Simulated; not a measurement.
# Ge6Ta3, PBE: a self-consistent calculation at fixed positions

Program: an electronic-structure code (development build), plane waves with its own PAW datasets. The cell is strained, with displaced atoms. It was generated, and needn't be a real material.

## Input

Lengths are in Å, energies in eV and positions fractional. Keys for the starting density, mixing and convergence are left out.

```yaml
crystal:
  lattice:
    - [2.387803, 4.135212, -0.000806]
    - [-2.388237, 4.135463, 0.000366]
    - [-0.001598, -0.000347, 6.5078]
  atoms:
    - { symbol: Ge, position: [0.160981, 0.168904, 0.522633] }
    - { symbol: Ge, position: [0.858784, 0.344202, 0.857507] }
    - { symbol: Ge, position: [0.66815, 0.178129, 0.174081] }
    - { symbol: Ge, position: [0.861571, 0.835203, 0.498981] }
    - { symbol: Ge, position: [0.156907, 0.691471, 0.844911] }
    - { symbol: Ge, position: [0.318578, 0.81738, 0.191453] }
    - { symbol: Ta, position: [0.501466, 0.532188, 0.512311] }
    - { symbol: Ta, position: [0.47232, 0.046879, 0.818639] }
    - { symbol: Ta, position: [0.991016, 0.473301, 0.174023] }
kpoints:
  mp_grid: { grid: [4, 4, 3], shift: [0.0, 0.0, 0.5] }
magnetization:
  spin_polarized: false
scf:
  occupations: { method: fermi_dirac }
  lower_state_search: "off"
hamiltonian:
  pseudopotentials: { kind: paw }
  xc: pbe
basis:
  ecutwfc: 420
```

## Result

- Free energy: -55565.3681 eV per cell, -6173.9298 eV per atom (its zero depends on the PAW datasets)
- Energy extrapolated to zero smearing: -55565.3329 eV per cell
- Valence electrons: 123
- k-points at the start of the run: 26
- Spin: not polarised

Electrons near each atom are the smooth valence density's integral over a sphere (radii in Å: Ge 1.40, Ta 1.40). The spheres may overlap, only waves up to 11 Å⁻¹ are summed, and the values aren't ionic charges.

| Atom | Electrons |
|---|---|
| Ge 1 | 13.76 |
| Ge 2 | 13.71 |
| Ge 3 | 13.53 |
| Ge 4 | 13.52 |
| Ge 5 | 13.55 |
| Ge 6 | 13.55 |
| Ta 7 | 11.67 |
| Ta 8 | 11.61 |
| Ta 9 | 11.70 |

Long-wave Fourier components of the smooth valence density, as its integral over the cell times exp(-iG·r), in electrons:

| h k l | d, Å | Re | Im |
|---|---|---|---|
| 0 0 1 | 6.508 | -1.14 | 0.09 |
| 0 1 0 | 4.136 | 1.47 | -1.19 |
| 1 0 0 | 4.136 | 7.56 | -3.01 |
| 1 1 0 | 4.135 | 5.65 | -2.90 |
| 0 1 1 | 3.491 | -4.01 | -6.00 |
| 1 0 -1 | 3.491 | -3.71 | -3.56 |
| 1 1 -1 | 3.490 | 4.56 | 4.75 |
| 0 1 -1 | 3.490 | -6.75 | -1.87 |
| 1 1 1 | 3.490 | 4.80 | -4.65 |
| 1 0 1 | 3.490 | 2.40 | 6.22 |
| 0 0 2 | 3.254 | -1.23 | -0.04 |
| 1 0 -2 | 2.558 | 7.63 | -4.38 |
| 0 1 2 | 2.558 | -2.79 | -5.47 |
| 1 1 -2 | 2.557 | -4.02 | 0.11 |

This state isn't known to be the ground state.
